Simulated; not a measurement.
# HoB6, a composed functional: a self-consistent calculation at fixed positions

Program: an electronic-structure code (development build), plane waves with its own PAW datasets. The cell is a known structure type with other elements put in, at an estimated volume. It was generated, and needn't be a real material.

## Input

Lengths are in Å, energies in eV and positions fractional. Keys for the starting density, mixing and convergence are left out.

```yaml
crystal:
  lattice:
    - [4.01235, 0.0, 0.0]
    - [0.0, 4.01235, 0.0]
    - [0.0, 0.0, 4.01235]
  atoms:
    - { symbol: Ho, position: [0.0, 0.0, 0.0] }
    - { symbol: B, position: [0.5, 0.5, 0.207] }
    - { symbol: B, position: [0.5, 0.5, 0.793] }
    - { symbol: B, position: [0.207, 0.5, 0.5] }
    - { symbol: B, position: [0.793, 0.5, 0.5] }
    - { symbol: B, position: [0.5, 0.207, 0.5] }
    - { symbol: B, position: [0.5, 0.793, 0.5] }
kpoints:
  mp_grid: { grid: [5, 5, 5], shift: [0.0, 0.0, 0.0] }
magnetization:
  spin_polarized: false
scf:
  occupations: { method: fermi_dirac, width: 0.0211 }
  lower_state_search: standard
hamiltonian:
  pseudopotentials: { kind: paw }
  xc: { exchange: r2scan, correlation: pbe }
basis:
  ecutwfc: 500
```

## Result

- Free energy: -12269.1706 eV per cell, -1752.7387 eV per atom (its zero depends on the PAW datasets)
- Energy extrapolated to zero smearing: -12269.1475 eV per cell
- Valence electrons: 39
- k-points at the start of the run: 63 (the crystal's symmetry wasn't imposed)
- Spin: not polarised

Electrons near each atom are the smooth valence density's integral over a sphere (radii in Å: Ho 1.40, B 1.15). The spheres may overlap, only waves up to 11 Å⁻¹ are summed, and the values aren't ionic charges.

| Atom | Electrons |
|---|---|
| Ho 1 | 18.83 |
| B 2 | 3.96 |
| B 3 | 3.96 |
| B 4 | 3.96 |
| B 5 | 3.96 |
| B 6 | 3.96 |
| B 7 | 3.96 |

Long-wave Fourier components of the smooth valence density, as its integral over the cell times exp(-iG·r), in electrons:

| h k l | d, Å | Re | Im |
|---|---|---|---|
| 0 0 1 | 4.012 | 8.94 | 0.00 |
| 0 1 0 | 4.012 | 8.94 | 0.00 |
| 1 0 0 | 4.012 | 8.94 | 0.00 |
| 0 1 1 | 2.837 | 14.3 | 0.00 |
| 0 1 -1 | 2.837 | 14.3 | 0.00 |
| 1 0 1 | 2.837 | 14.3 | 0.00 |
| 1 0 -1 | 2.837 | 14.3 | 0.00 |
| 1 1 0 | 2.837 | 14.3 | 0.00 |
| 1 -1 0 | 2.837 | 14.3 | 0.00 |
| 1 1 1 | 2.317 | 12.5 | 0.00 |
| 1 1 -1 | 2.317 | 12.5 | 0.00 |
| 1 -1 1 | 2.317 | 12.5 | 0.00 |
| 1 -1 -1 | 2.317 | 12.5 | 0.00 |
| 0 0 2 | 2.006 | 10.7 | 0.00 |

This state isn't known to be the ground state.
